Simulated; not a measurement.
# Cs2I2Tl2Re2, r2SCAN: a self-consistent calculation at fixed positions

Program: an electronic-structure code (development build), plane waves with its own PAW datasets. The cell is a known structure type with other elements put in, at an estimated volume. It was generated, and needn't be a real material.

## Input

Lengths are in Å, energies in eV and positions fractional. Keys for the starting density, mixing and convergence are left out.

```yaml
crystal:
  lattice:
    - [4.8605076, 0.0, 0.0]
    - [2.43025431, -7.87825419, 0.0]
    - [0.0, 0.0, -7.68475278]
  atoms:
    - { symbol: Cs, position: [0.39647, 0.20706, 0.25] }
    - { symbol: Cs, position: [0.60353, 0.79294, 0.75] }
    - { symbol: I, position: [0.29755, 0.4049, 0.75] }
    - { symbol: I, position: [0.70245, 0.5951, 0.25] }
    - { symbol: Tl, position: [0.88317, 0.23366, 0.75] }
    - { symbol: Tl, position: [0.11683, 0.76634, 0.25] }
    - { symbol: Re, position: [0.0, 0.0, 0.5] }
    - { symbol: Re, position: [0.0, 0.0, 0.0] }
kpoints:
  mp_grid: { grid: [4, 3, 3], shift: [0.0, 0.5, 0.5] }
magnetization:
  spin_polarized: false
scf:
  occupations: { method: fermi_dirac }
  lower_state_search: "off"
hamiltonian:
  pseudopotentials: { kind: paw }
  xc: r2scan
basis:
  ecutwfc: 500
```

## Result

- Free energy: -71095.0373 eV per cell, -8886.8797 eV per atom (its zero depends on the PAW datasets)
- Energy extrapolated to zero smearing: -71094.7970 eV per cell
- Valence electrons: 108
- k-points at the start of the run: 14
- Spin: not polarised

Electrons near each atom are the smooth valence density's integral over a sphere (radii in Å: Cs 1.40, I 1.40, Tl 1.40, Re 1.40). The spheres may overlap, only waves up to 11 Å⁻¹ are summed, and the values aren't ionic charges.

| Atom | Electrons |
|---|---|
| Cs 1 | 6.70 |
| Cs 2 | 6.70 |
| I 3 | 15.16 |
| I 4 | 15.16 |
| Tl 5 | 11.49 |
| Tl 6 | 11.49 |
| Re 7 | 13.36 |
| Re 8 | 13.36 |

Long-wave Fourier components of the smooth valence density, as its integral over the cell times exp(-iG·r), in electrons:

| h k l | d, Å | Re | Im |
|---|---|---|---|
| 0 1 0 | 7.878 | 8.07 | 0.00 |
| 0 1 1 | 5.501 | 24.9 | 0.00 |
| 0 1 -1 | 5.501 | -24.9 | 0.00 |
| 1 0 0 | 4.644 | 20.9 | 0.00 |
| 1 1 0 | 4.644 | 20.9 | 0.00 |
| 1 0 1 | 3.975 | 6.37 | 0.00 |
| 1 0 -1 | 3.975 | -6.37 | 0.00 |
| 1 1 1 | 3.975 | -6.37 | 0.00 |
| 1 1 -1 | 3.975 | 6.37 | 0.00 |
| 0 2 0 | 3.939 | 4.94 | 0.00 |
| 0 0 2 | 3.842 | -29.7 | 0.00 |
| 1 2 0 | 3.567 | 30.8 | 0.00 |
| 1 -1 0 | 3.567 | 30.8 | 0.00 |
| 0 2 1 | 3.505 | -21.8 | 0.00 |

This state isn't known to be the ground state.
